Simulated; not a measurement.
# CoPt2Cr, PBE: a self-consistent calculation at fixed positions

Program: an electronic-structure code (development build), plane waves with its own PAW datasets. The cell is a known structure type with other elements put in, at an estimated volume, with no exact symmetry. It was generated, and needn't be a real material.

## Input

Lengths are in Å, energies in eV and positions fractional. Keys for the starting density, mixing and convergence are left out.

```yaml
crystal:
  lattice:
    - [3.80611, -0.001436, -0.005066]
    - [-0.001436, 3.799631, -0.002813]
    - [-0.004969, -0.002759, 3.735752]
  atoms:
    - { symbol: Co, position: [0.415613, 0.512282, 0.954832], spin: 2.49, spin_axis: [0.60152, -0.32141, 0.73135] }
    - { symbol: Pt, position: [0.948523, 0.551188, 0.465035] }
    - { symbol: Pt, position: [0.434042, 0.939203, 0.57133] }
    - { symbol: Cr, position: [0.992661, 0.007619, 0.958315], spin: 2.49, spin_axis: [-0.38219, -0.49424, 0.7808] }
kpoints:
  mp_grid: { grid: [5, 5, 5], shift: [0.0, 0.5, 0.0] }
magnetization:
  noncollinear: true
  spin_orbit: false
scf:
  occupations: { method: fermi_dirac, width: 0.1481 }
hamiltonian:
  pseudopotentials: { kind: paw }
  xc: pbe
basis:
  ecutwfc: 420
```

## Result

The moments were held by a constraint that the input above leaves out: spin_locking {"lock_directions": true}.

- Free energy: -33548.1267 eV per cell, -8387.0317 eV per atom (its zero depends on the PAW datasets)
- Energy extrapolated to zero smearing: -33547.9387 eV per cell
- Valence electrons: 67
- k-points at the start of the run: 63
- Spin: spinor wavefunctions
- Total spin moment of the cell: about (-0.7, -1.0, 1.5) μB

Electrons near each atom are the smooth valence density's integral over a sphere (radii in Å: Co 1.39, Pt 1.40, Cr 1.40). The spheres may overlap, only waves up to 11 Å⁻¹ are summed, and the values aren't ionic charges. The spin moments are the program's own, under a smooth weight round each atom that overlaps its neighbours', so an atom can show some of a neighbour's spin and they needn't add up to the total.

| Atom | Electrons | Spin moment (x, y, z), μB |
|---|---|---|
| Co 1 | 17.26 | -0.01, -0.01, 0.01 |
| Pt 2 | 17.39 | -0.01, -0.01, 0.01 |
| Pt 3 | 17.64 | -0.01, -0.01, 0.02 |
| Cr 4 | 13.85 | -0.67, -0.86, 1.36 |

Long-wave Fourier components of the smooth valence density, as its integral over the cell times exp(-iG·r), in electrons:

| h k l | d, Å | Re | Im |
|---|---|---|---|
| 1 0 0 | 3.806 | -0.89 | -7.70 |
| 0 1 0 | 3.800 | -3.50 | 9.51 |
| 0 0 1 | 3.736 | -0.47 | 9.43 |
| 1 -1 0 | 2.690 | 0.95 | 1.41 |
| 1 1 0 | 2.688 | 2.87 | -1.75 |
| 1 0 -1 | 2.670 | -6.40 | 1.56 |
| 0 1 -1 | 2.666 | -1.09 | -10.5 |
| 1 0 1 | 2.663 | 1.46 | -11.3 |
| 0 1 1 | 2.662 | -3.17 | -0.88 |
| 1 1 -1 | 2.185 | 26.5 | 5.19 |
| 1 -1 -1 | 2.184 | 30.0 | 8.47 |
| 1 -1 1 | 2.182 | 24.6 | 13.1 |
| 1 1 1 | 2.179 | 28.5 | 12.8 |
| 2 0 0 | 1.903 | 19.2 | 16.3 |
